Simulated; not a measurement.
# Na3Be4H12, a composed functional: a self-consistent calculation at fixed positions

Program: an electronic-structure code (development build), plane waves with its own PAW datasets. The cell is a crystal's, with a point defect. It was generated, and needn't be a real material.

## Input

Lengths are in Å, energies in eV and positions fractional. Keys for the starting density, mixing and convergence are left out.

```yaml
crystal:
  lattice:
    - [3.407549, 3.282474, -3.445574]
    - [-3.409482, 3.311781, 3.472947]
    - [3.252818, 0.01272, 3.303563]
  atoms:
    - { symbol: Na, position: [0.272273, 0.273341, 0.520348] }
    - { symbol: Na, position: [0.744914, 0.767002, 0.483757] }
    - { symbol: Na, position: [0.012305, 0.480891, 0.997171] }
    - { symbol: Be, position: [0.978523, 0.01342, 0.960053] }
    - { symbol: Be, position: [0.499683, 0.524107, 0.028374] }
    - { symbol: Be, position: [0.726596, 0.21588, 0.466393] }
    - { symbol: Be, position: [0.230673, 0.736721, 0.458024] }
    - { symbol: H, position: [0.653616, 0.383377, 0.797421] }
    - { symbol: H, position: [0.109599, 0.861042, 0.763165] }
    - { symbol: H, position: [0.886102, 0.130606, 0.241699] }
    - { symbol: H, position: [0.380772, 0.604575, 0.24181] }
    - { symbol: H, position: [0.651143, 0.382685, 0.262933] }
    - { symbol: H, position: [0.129804, 0.855153, 0.266481] }
    - { symbol: H, position: [0.885326, 0.128901, 0.72658] }
    - { symbol: H, position: [0.372837, 0.691957, 0.72449] }
    - { symbol: H, position: [0.274584, 0.296248, 0.989267] }
    - { symbol: H, position: [0.749665, 0.771681, 0.018469] }
    - { symbol: H, position: [0.475962, 0.986135, 0.477094] }
    - { symbol: H, position: [0.010738, 0.501678, 0.490251] }
kpoints:
  mp_grid: { grid: [4, 4, 4], shift: [0.0, 0.0, 0.0] }
magnetization:
  spin_polarized: false
scf:
  occupations: { method: gaussian, width: 0.2417 }
  lower_state_search: "off"
hamiltonian:
  pseudopotentials: { kind: paw }
  xc: { exchange: r2scan, correlation: pbesol }
total_charge: 1
basis:
  ecutwfc: 500
```

## Result

- Free energy: -5041.9370 eV per cell, -265.3651 eV per atom (its zero depends on the PAW datasets)
- Energy extrapolated to zero smearing: -5041.9087 eV per cell
- Valence electrons: 46
- k-points at the start of the run: 36
- Spin: not polarised

Electrons near each atom are the smooth valence density's integral over a sphere (radii in Å: Na 1.40, Be 1.31, H 0.66). The spheres may overlap, only waves up to 11 Å⁻¹ are summed, and the values aren't ionic charges.

| Atom | Electrons |
|---|---|
| Na 1 | 8.36 |
| Na 2 | 8.39 |
| Na 3 | 8.42 |
| Be 4 | 1.93 |
| Be 5 | 2.09 |
| Be 6 | 1.89 |
| Be 7 | 2.30 |
| H 8 | 0.60 |
| H 9 | 0.63 |
| H 10 | 0.69 |
| H 11 | 0.73 |
| H 12 | 0.68 |
| H 13 | 0.68 |
| H 14 | 0.72 |
| H 15 | 0.62 |
| H 16 | 0.68 |
| H 17 | 0.68 |
| H 18 | 0.66 |
| H 19 | 0.67 |

Long-wave Fourier components of the smooth valence density, as its integral over the cell times exp(-iG·r), in electrons:

| h k l | d, Å | Re | Im |
|---|---|---|---|
| 0 1 0 | 5.471 | -8.17 | -0.38 |
| 1 0 0 | 5.440 | 6.72 | -0.42 |
| 1 -1 0 | 4.856 | 7.23 | 3.26 |
| 0 0 1 | 4.636 | -7.52 | -0.42 |
| 0 1 1 | 3.560 | -5.51 | -0.79 |
| 1 0 -1 | 3.535 | 6.29 | -0.76 |
| 1 0 1 | 3.521 | 9.60 | 0.46 |
| 0 1 -1 | 3.514 | -8.72 | -1.50 |
| 1 -1 -1 | 3.379 | -15.1 | 0.25 |
| 1 -1 1 | 3.328 | -14.9 | 0.82 |
| 1 1 0 | 3.297 | -15.0 | 2.42 |
| 1 -2 0 | 2.913 | 6.49 | -1.37 |
| 2 -1 0 | 2.899 | -8.15 | 2.16 |
| 0 2 0 | 2.735 | -6.54 | 5.22 |

This state isn't known to be the ground state.
